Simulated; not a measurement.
# S3Ho, r2SCAN: a self-consistent calculation at fixed positions

Program: an electronic-structure code (development build), plane waves with its own PAW datasets. The cell is a known structure type with other elements put in, then strained and with its atoms displaced. It was generated, and needn't be a real material.

## Input

Lengths are in Å, energies in eV and positions fractional. Keys for the starting density, mixing and convergence are left out.

```yaml
crystal:
  lattice:
    - [-0.013826, 3.73301, 3.81906]
    - [3.831239, -0.032407, 3.837641]
    - [3.826849, 3.7472, -0.028017]
  atoms:
    - { symbol: S, position: [0.484203, 0.508995, 0.488775] }
    - { symbol: Ho, position: [0.996026, 0.014999, 0.989288] }
    - { symbol: S, position: [0.249701, 0.263425, 0.226505] }
    - { symbol: S, position: [0.750076, 0.740632, 0.746077] }
kpoints:
  mp_grid: { grid: [4, 4, 4], shift: [0.5, 0.5, 0.5] }
magnetization:
  spin_polarized: false
scf:
  occupations: { method: fermi_dirac }
  lower_state_search: standard
hamiltonian:
  pseudopotentials: { kind: paw }
  xc: r2scan
basis:
  ecutwfc: 500
```

## Result

- Free energy: -14045.7625 eV per cell, -3511.4406 eV per atom (its zero depends on the PAW datasets)
- Energy extrapolated to zero smearing: -14045.4796 eV per cell
- Valence electrons: 39
- k-points at the start of the run: 32
- Spin: not polarised

Electrons near each atom are the smooth valence density's integral over a sphere (radii in Å: S 1.32, Ho 1.40). The spheres may overlap, only waves up to 11 Å⁻¹ are summed, and the values aren't ionic charges.

| Atom | Electrons |
|---|---|
| S 1 | 4.79 |
| Ho 2 | 18.56 |
| S 3 | 4.99 |
| S 4 | 4.99 |

Long-wave Fourier components of the smooth valence density, as its integral over the cell times exp(-iG·r), in electrons:

| h k l | d, Å | Re | Im |
|---|---|---|---|
| 0 1 0 | 4.422 | 11.7 | -1.32 |
| 0 0 1 | 4.415 | 12.8 | 0.85 |
| 1 0 0 | 4.393 | 12.3 | 0.02 |
| 1 1 1 | 4.372 | 12.4 | -0.49 |
| 1 1 0 | 3.842 | 11.7 | -0.84 |
| 0 1 1 | 3.836 | 11.7 | -0.93 |
| 1 0 1 | 3.756 | 11.5 | 1.38 |
| 1 0 -1 | 2.718 | 18.9 | -0.84 |
| 1 2 1 | 2.711 | 18.7 | -0.84 |
| 0 1 -1 | 2.703 | 18.5 | -2.69 |
| 1 -1 0 | 2.690 | 18.4 | 1.84 |
| 1 1 2 | 2.677 | 18.5 | 1.84 |
| 2 1 1 | 2.670 | 18.4 | 1.00 |
| 1 1 -1 | 2.320 | 9.27 | -1.44 |

This state isn't known to be the ground state.
